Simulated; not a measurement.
# GeCl4, PBE: a self-consistent calculation at fixed positions

Program: an electronic-structure code (development build), plane waves with its own PAW datasets. The system is an isolated atom, molecule or cluster in a periodic box.

## Input

Lengths are in Å, energies in eV and positions fractional. Keys for the starting density, mixing and convergence are left out.

```yaml
crystal:
  lattice:
    - [13.287829, 0.0, 0.0]
    - [0.0, 13.287829, 0.0]
    - [0.0, 0.0, 13.287829]
  atoms:
    - { symbol: Ge, position: [0.5, 0.5, 0.5] }
    - { symbol: Cl, position: [0.596250832, 0.596250832, 0.596250832] }
    - { symbol: Cl, position: [0.596250832, 0.403749168, 0.403749168] }
    - { symbol: Cl, position: [0.403749168, 0.596250832, 0.403749168] }
    - { symbol: Cl, position: [0.403749168, 0.403749168, 0.596250832] }
kpoints:
  mp_grid: { grid: [1, 1, 1], shift: [0.0, 0.0, 0.0] }
magnetization:
  spin_polarized: false
scf:
  occupations: { method: fermi_dirac }
  lower_state_search: "off"
hamiltonian:
  pseudopotentials: { kind: paw }
  xc: pbe
basis:
  ecutwfc: 420
```

## Result

- Free energy: -8617.4104 eV per cell, -1723.4821 eV per atom (its zero depends on the PAW datasets)
- Energy extrapolated to zero smearing: -8617.4104 eV per cell
- Valence electrons: 42
- k-points at the start of the run: 1
- Spin: not polarised

Electrons near each atom are the smooth valence density's integral over a sphere (radii in Å: Ge 1.40, Cl 1.28). The spheres may overlap, only waves up to 11 Å⁻¹ are summed, and the values aren't ionic charges.

| Atom | Electrons |
|---|---|
| Ge 1 | 13.12 |
| Cl 2 | 6.16 |
| Cl 3 | 6.16 |
| Cl 4 | 6.16 |
| Cl 5 | 6.16 |

Long-wave Fourier components of the smooth valence density, as its integral over the cell times exp(-iG·r), in electrons:

| h k l | d, Å | Re | Im |
|---|---|---|---|
| 0 0 1 | 13.288 | -35.8 | 0.00 |
| 0 1 0 | 13.288 | -35.8 | 0.00 |
| 1 0 0 | 13.288 | -35.8 | 0.00 |
| 0 1 1 | 9.396 | 30.8 | 0.00 |
| 0 1 -1 | 9.396 | 30.8 | 0.00 |
| 1 0 1 | 9.396 | 30.8 | 0.00 |
| 1 0 -1 | 9.396 | 30.8 | 0.00 |
| 1 1 0 | 9.396 | 30.8 | 0.00 |
| 1 -1 0 | 9.396 | 30.8 | 0.00 |
| 1 1 1 | 7.672 | -26.8 | -4.57 |
| 1 1 -1 | 7.672 | -26.8 | 4.57 |
| 1 -1 1 | 7.672 | -26.8 | 4.57 |
| 1 -1 -1 | 7.672 | -26.8 | -4.57 |
| 0 0 2 | 6.644 | 21.1 | 0.00 |

This state isn't known to be the ground state.
